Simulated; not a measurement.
# F12Sb2Ba, revPBE: a self-consistent calculation at fixed positions

Program: an electronic-structure code (development build), plane waves with its own PAW datasets. The cell is strained, with displaced atoms. It was generated, and needn't be a real material.

## Input

Lengths are in Å, energies in eV and positions fractional. Keys for the starting density, mixing and convergence are left out.

```yaml
crystal:
  lattice:
    - [5.009962, 0.03104, -0.008781]
    - [-2.293072, 4.643573, -0.022473]
    - [-1.608921, -3.350039, 8.146095]
  atoms:
    - { symbol: F, position: [0.29504, 0.870769, 0.505062] }
    - { symbol: Sb, position: [0.894666, 0.614554, 0.387772] }
    - { symbol: Sb, position: [0.594186, 0.264814, 0.902298] }
    - { symbol: F, position: [0.186534, 0.032467, 0.779084] }
    - { symbol: F, position: [0.807657, 0.84546, 0.51226] }
    - { symbol: F, position: [0.472232, 0.512888, 0.02424] }
    - { symbol: F, position: [0.636153, 0.479392, 0.772668] }
    - { symbol: F, position: [0.675774, 0.028343, 0.757425] }
    - { symbol: F, position: [0.00386, 0.365413, 0.261733] }
    - { symbol: F, position: [0.51481, 0.381024, 0.28077] }
    - { symbol: F, position: [0.550771, 0.062034, 0.040139] }
    - { symbol: F, position: [0.969368, 0.837442, 0.287141] }
    - { symbol: F, position: [0.963808, 0.492578, 0.020944] }
    - { symbol: Ba, position: [0.991639, 0.993413, 0.00269] }
    - { symbol: F, position: [0.821965, 0.396534, 0.519912] }
kpoints:
  mp_grid: { grid: [4, 4, 3], shift: [0.0, 0.0, 0.5] }
magnetization:
  spin_polarized: false
scf:
  occupations: { method: fermi_dirac }
  lower_state_search: "off"
hamiltonian:
  pseudopotentials: { kind: paw }
  xc: revpbe
basis:
  ecutwfc: 420
```

## Result

- Free energy: -28647.3448 eV per cell, -1909.8230 eV per atom (its zero depends on the PAW datasets)
- Energy extrapolated to zero smearing: -28647.3448 eV per cell
- Valence electrons: 124
- k-points at the start of the run: 26
- Spin: not polarised

Electrons near each atom are the smooth valence density's integral over a sphere (radii in Å: F 0.96, Sb 1.40, Ba 1.40). The spheres may overlap, only waves up to 11 Å⁻¹ are summed, and the values aren't ionic charges.

| Atom | Electrons |
|---|---|
| F 1 | 6.89 |
| Sb 2 | 17.65 |
| Sb 3 | 16.53 |
| F 4 | 6.87 |
| F 5 | 6.97 |
| F 6 | 6.83 |
| F 7 | 6.86 |
| F 8 | 6.84 |
| F 9 | 6.87 |
| F 10 | 7.00 |
| F 11 | 6.88 |
| F 12 | 7.06 |
| F 13 | 7.02 |
| Ba 14 | 7.57 |
| F 15 | 6.83 |

Long-wave Fourier components of the smooth valence density, as the integral over the cell of the density times exp(-iG·r), in electrons:

| h k l | d, Å | Re | Im |
|---|---|---|---|
| 0 0 1 | 8.124 | 7.40 | -3.07 |
| 0 1 -1 | 4.602 | -7.30 | -39.7 |
| 1 0 -1 | 4.426 | -15.7 | 16.0 |
| 1 -1 0 | 4.313 | -5.31 | -34.2 |
| 0 1 0 | 4.299 | -6.77 | -6.47 |
| 1 0 0 | 4.234 | 4.05 | 26.9 |
| 0 0 2 | 4.062 | 11.1 | 21.4 |
| 1 -1 1 | 3.870 | 0.93 | 2.96 |
| 0 1 -2 | 3.762 | -3.43 | 15.7 |
| 1 -1 -1 | 3.752 | 1.06 | 6.21 |
| 1 0 -2 | 3.613 | 8.66 | 1.56 |
| 1 0 1 | 3.318 | -19.4 | -20.4 |
| 0 1 1 | 3.310 | 9.12 | -5.38 |
| 1 -1 2 | 3.014 | 7.25 | 1.62 |

This state isn't known to be the ground state.
